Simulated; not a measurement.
# Lu2Si2O7, PBE with spin-orbit coupling: a self-consistent calculation at fixed positions

Program: an electronic-structure code (development build), plane waves with its own PAW datasets. The cell is strained, with displaced atoms. It was generated, and needn't be a real material.

## Input

Lengths are in Å, energies in eV and positions fractional. Keys for the starting density, mixing and convergence are left out.

```yaml
crystal:
  lattice:
    - [3.640985, 4.34606, 0.168054]
    - [3.382317, -4.148085, -0.072841]
    - [0.95166, -0.097001, -4.783825]
  atoms:
    - { symbol: Lu, position: [0.307153, 0.671431, 0.001907] }
    - { symbol: Lu, position: [0.701462, 0.292257, 0.001091] }
    - { symbol: Si, position: [0.218692, 0.214937, 0.577735] }
    - { symbol: Si, position: [0.784161, 0.798155, 0.419082] }
    - { symbol: O, position: [0.997867, 0.010001, 0.503263] }
    - { symbol: O, position: [0.38943, 0.377044, 0.260303] }
    - { symbol: O, position: [0.608572, 0.626284, 0.722335] }
    - { symbol: O, position: [0.383495, 0.084135, 0.775263] }
    - { symbol: O, position: [0.904075, 0.60556, 0.225176] }
    - { symbol: O, position: [0.616827, 0.899847, 0.232354] }
    - { symbol: O, position: [0.086055, 0.407747, 0.784626] }
kpoints:
  mp_grid: { grid: [3, 4, 4], shift: [0.5, 0.5, 0.0] }
magnetization:
  noncollinear: true
  spin_orbit: true
scf:
  occupations: { method: fermi_dirac }
hamiltonian:
  pseudopotentials: { kind: paw_fr }
  xc: pbe
basis:
  ecutwfc: 420
```

## Result

- Free energy: -34758.7062 eV per cell, -3159.8824 eV per atom (its zero depends on the PAW datasets)
- Energy extrapolated to zero smearing: -34758.7062 eV per cell
- Valence electrons: 100
- k-points at the start of the run: 24
- Spin: spinor wavefunctions, with every site's spin moment under 0.01 μB

Electrons near each atom are the smooth valence density's integral over a sphere (radii in Å: Lu 1.40, Si 1.40, O 0.95). The spheres may overlap, only waves up to 11 Å⁻¹ are summed, and the values aren't ionic charges.

| Atom | Electrons |
|---|---|
| Lu 1 | 23.18 |
| Lu 2 | 22.97 |
| Si 3 | 6.52 |
| Si 4 | 7.28 |
| O 5 | 5.99 |
| O 6 | 5.84 |
| O 7 | 5.81 |
| O 8 | 5.89 |
| O 9 | 5.78 |
| O 10 | 5.98 |
| O 11 | 5.78 |

Long-wave Fourier components of the smooth valence density, as the integral over the cell of the density times exp(-iG·r), in electrons:

| h k l | d, Å | Re | Im |
|---|---|---|---|
| 1 0 0 | 5.535 | -15.2 | 0.70 |
| 0 1 0 | 5.179 | -16.7 | -1.18 |
| 0 0 1 | 4.791 | 34.8 | -0.49 |
| 1 -1 0 | 4.237 | -17.2 | 4.80 |
| 0 1 1 | 3.861 | -13.8 | -1.49 |
| 1 0 1 | 3.844 | -9.48 | -0.05 |
| 1 1 0 | 3.447 | 20.6 | 2.67 |
| 1 0 -1 | 3.436 | -22.6 | -0.70 |
| 1 -1 -1 | 3.262 | -35.5 | 4.20 |
| 0 1 -1 | 3.251 | -23.1 | -2.07 |
| 1 -1 1 | 3.093 | -34.8 | 2.48 |
| 1 1 1 | 3.080 | 40.1 | 3.53 |
| 2 0 0 | 2.767 | -16.6 | 1.75 |
| 2 -1 0 | 2.678 | 22.5 | -4.07 |

This state isn't known to be the ground state.
